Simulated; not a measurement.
# Sb2Na2Ti2O, PBE +U: a self-consistent calculation at fixed positions

Program: an electronic-structure code (development build), plane waves with its own PAW datasets. The cell matches entry 1521710 of the Crystallography Open Database, at 1.018 times its volume per atom.

## Input

Lengths are in Å, energies in eV and positions fractional. Keys for the starting density, mixing and convergence are left out.

```yaml
crystal:
  lattice:
    - [-2.08906843, 2.08906843, 8.32987516]
    - [2.08906843, -2.08906843, 8.32987516]
    - [2.08906843, 2.08906843, -8.32987516]
  atoms:
    - { symbol: Sb, position: [0.12149, 0.12149, 0.0], spin: 0.0 }
    - { symbol: Sb, position: [0.87851, 0.87851, 0.0], spin: 0.0 }
    - { symbol: Na, position: [0.3188, 0.3188, 0.0], spin: 0.0 }
    - { symbol: Na, position: [0.6812, 0.6812, 0.0], spin: 0.0 }
    - { symbol: Ti, position: [0.5, 0.0, 0.5], spin: 1.0 }
    - { symbol: Ti, position: [0.0, 0.5, 0.5], spin: 1.0 }
    - { symbol: O, position: [0.5, 0.5, 0.0], spin: 0.0 }
kpoints:
  mp_grid: { grid: [5, 5, 6], shift: [0.0, 0.0, 0.0] }
magnetization:
  spin_polarized: true
scf:
  occupations: { method: fermi_dirac }
hamiltonian:
  pseudopotentials: { kind: paw }
  xc: pbe
  hubbard:
    projectors: all-electron-ortho-atomic
    sites:
      - { species: Ti, l: d, u_eff: 2.06 }
      - { species: O, l: p, u_eff: 3.01 }
basis:
  ecutwfc: 420
```

## Result

- Free energy: -21508.9265 eV per cell, -3072.7038 eV per atom (its zero depends on the PAW datasets)
- Energy extrapolated to zero smearing: -21508.9036 eV per cell
- Valence electrons: 78
- k-points at the start of the run: 48
- Spin: collinear
- Total spin moment of the cell: about 1.9 μB

Electrons near each atom are the smooth valence density's integral over a sphere (radii in Å: Sb 1.40, Na 1.40, Ti 1.40, O 0.95). The spheres may overlap, only waves up to 11 Å⁻¹ are summed, and the values aren't ionic charges. The spin moments are the program's own, from other spheres that don't overlap.

| Atom | Electrons | Spin moment, μB |
|---|---|---|
| Sb 1 | 13.28 | -0.08 |
| Sb 2 | 13.28 | -0.08 |
| Na 3 | 8.29 | -0.01 |
| Na 4 | 8.29 | -0.01 |
| Ti 5 | 10.96 | 0.72 |
| Ti 6 | 10.96 | 0.72 |
| O 7 | 5.77 | -0.04 |

Long-wave Fourier components of the smooth valence density, as its integral over the cell times exp(-iG·r), in electrons:

| h k l | d, Å | Re | Im |
|---|---|---|---|
| 1 1 -1 | 8.330 | 18.1 | 0.00 |
| 2 2 -2 | 4.165 | -1.65 | 0.00 |
| 0 1 0 | 4.053 | 4.68 | 0.00 |
| 0 1 -1 | 4.053 | 4.68 | 0.00 |
| 1 0 0 | 4.053 | 4.68 | 0.00 |
| 1 0 -1 | 4.053 | 4.68 | 0.00 |
| 2 1 -2 | 3.339 | -4.16 | 0.00 |
| 1 2 -2 | 3.339 | -4.16 | 0.00 |
| 1 2 -1 | 3.339 | -4.16 | 0.00 |
| 2 1 -1 | 3.339 | -4.16 | 0.00 |
| 0 0 1 | 2.954 | 20.9 | 0.00 |
| 1 -1 0 | 2.954 | 20.9 | 0.00 |
| 2 0 -1 | 2.784 | -17.0 | 0.00 |
| 0 2 -1 | 2.784 | -17.0 | 0.00 |

This state isn't known to be the ground state.
